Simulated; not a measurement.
# Li11Cl12, PBEsol: a self-consistent calculation at fixed positions

Program: an electronic-structure code (development build), plane waves with its own PAW datasets. The cell is a crystal's, with a point defect. It was generated, and needn't be a real material.

## Input

Lengths are in Å, energies in eV and positions fractional. Keys for the starting density, mixing and convergence are left out.

```yaml
crystal:
  lattice:
    - [0.0, 5.15651911, 5.15651911]
    - [5.15651911, 0.0, 5.15651911]
    - [7.73477867, 7.73477867, 0.0]
  atoms:
    - { symbol: Li, position: [0.0, 0.0, 0.333333333] }
    - { symbol: Li, position: [0.0, 0.0, 0.666666667] }
    - { symbol: Li, position: [0.0, 0.5, 0.0] }
    - { symbol: Li, position: [0.0, 0.5, 0.333333333] }
    - { symbol: Li, position: [0.0, 0.5, 0.666666667] }
    - { symbol: Li, position: [0.5, 0.0, 0.0] }
    - { symbol: Li, position: [0.5, 0.0, 0.333333333] }
    - { symbol: Li, position: [0.5, 0.0, 0.666666667] }
    - { symbol: Li, position: [0.5, 0.5, 0.0] }
    - { symbol: Li, position: [0.5, 0.5, 0.333333333] }
    - { symbol: Li, position: [0.5, 0.5, 0.666666667] }
    - { symbol: Cl, position: [0.25, 0.25, 0.166666667] }
    - { symbol: Cl, position: [0.25, 0.25, 0.5] }
    - { symbol: Cl, position: [0.25, 0.25, 0.833333333], spin: 0.1667 }
    - { symbol: Cl, position: [0.25, 0.75, 0.166666667], spin: 0.1667 }
    - { symbol: Cl, position: [0.25, 0.75, 0.5] }
    - { symbol: Cl, position: [0.25, 0.75, 0.833333333], spin: 0.1667 }
    - { symbol: Cl, position: [0.75, 0.25, 0.166666667], spin: 0.1667 }
    - { symbol: Cl, position: [0.75, 0.25, 0.5] }
    - { symbol: Cl, position: [0.75, 0.25, 0.833333333], spin: 0.1667 }
    - { symbol: Cl, position: [0.75, 0.75, 0.166666667], spin: 0.1667 }
    - { symbol: Cl, position: [0.75, 0.75, 0.5] }
    - { symbol: Cl, position: [0.75, 0.75, 0.833333333] }
kpoints:
  mp_grid: { grid: [3, 3, 2], shift: [0.5, 0.5, 0.0] }
magnetization:
  spin_polarized: true
scf:
  occupations: { method: fermi_dirac }
hamiltonian:
  pseudopotentials: { kind: paw }
  xc: pbesol
basis:
  ecutwfc: 420
```

## Result

- Free energy: -15001.9076 eV per cell, -652.2569 eV per atom (its zero depends on the PAW datasets)
- Energy extrapolated to zero smearing: -15001.7574 eV per cell
- Valence electrons: 117
- k-points at the start of the run: 8
- Spin: collinear, with every site's spin moment under 0.01 μB

Electrons near each atom are the smooth valence density's integral over a sphere (radii in Å: Li 1.40, Cl 1.28). The spheres may overlap, only waves up to 11 Å⁻¹ are summed, and the values aren't ionic charges.

| Atom | Electrons |
|---|---|
| Li 1 | 2.63 |
| Li 2 | 2.63 |
| Li 3 | 2.62 |
| Li 4 | 2.63 |
| Li 5 | 2.63 |
| Li 6 | 2.62 |
| Li 7 | 2.63 |
| Li 8 | 2.63 |
| Li 9 | 2.62 |
| Li 10 | 2.64 |
| Li 11 | 2.64 |
| Cl 12 | 6.23 |
| Cl 13 | 6.23 |
| Cl 14 | 6.18 |
| Cl 15 | 6.18 |
| Cl 16 | 6.23 |
| Cl 17 | 6.18 |
| Cl 18 | 6.18 |
| Cl 19 | 6.23 |
| Cl 20 | 6.18 |
| Cl 21 | 6.18 |
| Cl 22 | 6.23 |
| Cl 23 | 6.23 |

Long-wave Fourier components of the smooth valence density, as its integral over the cell times exp(-iG·r), in electrons:

| h k l | d, Å | Re | Im |
|---|---|---|---|
| 0 0 1 | 8.931 | -2.65 | 0.00 |
| 1 1 1 | 6.315 | -2.46 | 0.00 |
| 0 1 1 | 5.954 | -2.39 | 0.00 |
| 1 0 1 | 5.954 | -2.39 | 0.00 |
| 0 1 0 | 5.954 | -2.44 | 0.00 |
| 1 0 0 | 5.954 | -2.44 | 0.00 |
| 1 1 2 | 5.157 | -2.32 | 0.00 |
| 1 1 0 | 5.157 | -2.26 | 0.00 |
| 0 0 2 | 4.466 | -2.22 | 0.00 |
| 0 1 2 | 4.332 | -2.09 | 0.00 |
| 1 0 2 | 4.332 | -2.09 | 0.00 |
| 0 1 -1 | 4.332 | -2.14 | 0.00 |
| 1 0 -1 | 4.332 | -2.14 | 0.00 |
| 1 1 3 | 3.646 | -1.93 | 0.00 |

This state isn't known to be the ground state.
